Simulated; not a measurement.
# Y4Ir8, PBE: a self-consistent calculation at fixed positions

Program: an electronic-structure code (development build), plane waves with its own PAW datasets. The cell is disordered. It was generated, and needn't be a real material.

## Input

Lengths are in Å, energies in eV and positions fractional. Keys for the starting density, mixing and convergence are left out.

```yaml
crystal:
  lattice:
    - [4.910283, 4.242829, 0.232448]
    - [-1.602265, 5.768963, 0.55945]
    - [0.374014, -0.250983, 6.22732]
  atoms:
    - { symbol: "Y", position: [0.551826, 0.051635, 0.588766] }
    - { symbol: "Y", position: [0.869906, 0.970159, 0.20567] }
    - { symbol: "Y", position: [0.622619, 0.461784, 0.78425] }
    - { symbol: "Y", position: [0.58856, 0.529204, 0.305279] }
    - { symbol: Ir, position: [0.357416, 0.323232, 0.092608] }
    - { symbol: Ir, position: [0.212151, 0.911666, 0.917648] }
    - { symbol: Ir, position: [0.986993, 0.682632, 0.853092] }
    - { symbol: Ir, position: [0.980221, 0.331162, 0.050812] }
    - { symbol: Ir, position: [0.582856, 0.865624, 0.995551] }
    - { symbol: Ir, position: [0.020881, 0.972448, 0.588448] }
    - { symbol: Ir, position: [0.092576, 0.336188, 0.612967] }
    - { symbol: Ir, position: [0.265376, 0.008397, 0.284953] }
kpoints:
  mp_grid: { grid: [3, 4, 3], shift: [0.5, 0.0, 0.5] }
magnetization:
  spin_polarized: false
scf:
  occupations: { method: fermi_dirac }
  lower_state_search: "off"
hamiltonian:
  pseudopotentials: { kind: paw }
  xc: pbe
basis:
  ecutwfc: 420
```

## Result

- Free energy: -110872.8374 eV per cell, -9239.4031 eV per atom (its zero depends on the PAW datasets)
- Energy extrapolated to zero smearing: -110872.6480 eV per cell
- Valence electrons: 180
- k-points at the start of the run: 19
- Spin: not polarised

Electrons near each atom are the smooth valence density's integral over a sphere (radii in Å: Y 1.40, Ir 1.40). The spheres may overlap, only waves up to 11 Å⁻¹ are summed, and the values aren't ionic charges.

| Atom | Electrons |
|---|---|
| Y 1 | 9.20 |
| Y 2 | 9.46 |
| Y 3 | 9.21 |
| Y 4 | 9.25 |
| Ir 5 | 16.19 |
| Ir 6 | 16.65 |
| Ir 7 | 16.56 |
| Ir 8 | 16.54 |
| Ir 9 | 16.58 |
| Ir 10 | 16.49 |
| Ir 11 | 16.11 |
| Ir 12 | 16.61 |

Long-wave Fourier components of the smooth valence density, as its integral over the cell times exp(-iG·r), in electrons:

| h k l | d, Å | Re | Im |
|---|---|---|---|
| 0 0 1 | 6.233 | 30.0 | 6.16 |
| 1 0 0 | 5.861 | 20.0 | -19.9 |
| 0 1 0 | 5.432 | 23.2 | -6.24 |
| 1 1 0 | 5.260 | -11.0 | -19.5 |
| 1 0 1 | 4.364 | -10.5 | 17.5 |
| 1 0 -1 | 4.182 | -1.72 | -20.5 |
| 1 1 1 | 4.131 | -21.1 | -2.40 |
| 0 1 1 | 4.129 | -19.2 | 3.41 |
| 0 1 -1 | 4.062 | 4.45 | 16.9 |
| 1 1 -1 | 3.917 | -4.73 | -0.29 |
| 1 -1 0 | 3.336 | 12.8 | -10.4 |
| 2 1 0 | 3.217 | -4.64 | -0.22 |
| 0 0 2 | 3.117 | 10.4 | -13.4 |
| 1 2 0 | 3.002 | 3.01 | 5.58 |

This state isn't known to be the ground state.
